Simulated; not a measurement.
# K2F6VNa, r2SCAN: a self-consistent calculation at fixed positions

Program: an electronic-structure code (development build), plane waves with its own PAW datasets. The cell is a known structure type with other elements put in, at an estimated volume. It was generated, and needn't be a real material.

## Input

Lengths are in Å, energies in eV and positions fractional. Keys for the starting density, mixing and convergence are left out.

```yaml
crystal:
  lattice:
    - [0.0, 4.18922, 4.18922]
    - [4.18922, 0.0, 4.18922]
    - [4.18922, 4.18922, 0.0]
  atoms:
    - { symbol: K, position: [0.25, 0.25, 0.25] }
    - { symbol: K, position: [0.75, 0.75, 0.75] }
    - { symbol: F, position: [0.762, 0.238, 0.238] }
    - { symbol: F, position: [0.238, 0.762, 0.238] }
    - { symbol: F, position: [0.238, 0.762, 0.762] }
    - { symbol: F, position: [0.762, 0.238, 0.762] }
    - { symbol: F, position: [0.238, 0.238, 0.762] }
    - { symbol: F, position: [0.762, 0.762, 0.238] }
    - { symbol: V, position: [0.0, 0.0, 0.0], spin: 2.0 }
    - { symbol: Na, position: [0.5, 0.5, 0.5] }
kpoints:
  mp_grid: { grid: [4, 4, 4], shift: [0.0, 0.0, 0.0] }
magnetization:
  spin_polarized: true
scf:
  occupations: { method: fermi_dirac, width: 0.1437 }
hamiltonian:
  pseudopotentials: { kind: paw }
  xc: r2scan
basis:
  ecutwfc: 500
```

## Result

- Free energy: -12363.8258 eV per cell, -1236.3826 eV per atom (its zero depends on the PAW datasets)
- Energy extrapolated to zero smearing: -12363.8074 eV per cell
- Valence electrons: 82
- k-points at the start of the run: 36 (the crystal's symmetry wasn't imposed)
- Spin: collinear
- Total spin moment of the cell: about 2.0 μB

Electrons near each atom are the smooth valence density's integral over a sphere (radii in Å: K 1.40, F 0.96, V 1.40, Na 1.40). The spheres may overlap, only waves up to 11 Å⁻¹ are summed, and the values aren't ionic charges. The spin moments are the program's own, from other spheres that don't overlap.

| Atom | Electrons | Spin moment, μB |
|---|---|---|
| K 1 | 7.81 | 0.00 |
| K 2 | 7.81 | 0.00 |
| F 3 | 6.74 | 0.01 |
| F 4 | 6.74 | 0.01 |
| F 5 | 6.74 | 0.01 |
| F 6 | 6.74 | 0.01 |
| F 7 | 6.74 | 0.01 |
| F 8 | 6.74 | 0.01 |
| V 9 | 12.51 | 1.57 |
| Na 10 | 8.62 | 0.00 |

Long-wave Fourier components of the smooth valence density, as its integral over the cell times exp(-iG·r), in electrons:

| h k l | d, Å | Re | Im |
|---|---|---|---|
| 0 0 1 | 4.837 | 5.56 | 0.00 |
| 0 1 0 | 4.837 | 5.56 | 0.00 |
| 1 0 0 | 4.837 | 5.59 | 0.00 |
| 1 1 1 | 4.837 | 5.56 | 0.00 |
| 0 1 1 | 4.189 | 17.2 | 0.00 |
| 1 0 1 | 4.189 | 17.2 | 0.00 |
| 1 1 0 | 4.189 | 17.2 | 0.00 |
| 0 1 -1 | 2.962 | 13.9 | 0.00 |
| 1 0 -1 | 2.962 | 14.0 | 0.00 |
| 1 1 2 | 2.962 | 13.9 | 0.00 |
| 1 2 1 | 2.962 | 13.9 | 0.00 |
| 1 -1 0 | 2.962 | 14.0 | 0.00 |
| 2 1 1 | 2.962 | 14.0 | 0.00 |
| 0 1 2 | 2.526 | 0.29 | 0.00 |

This state isn't known to be the ground state.
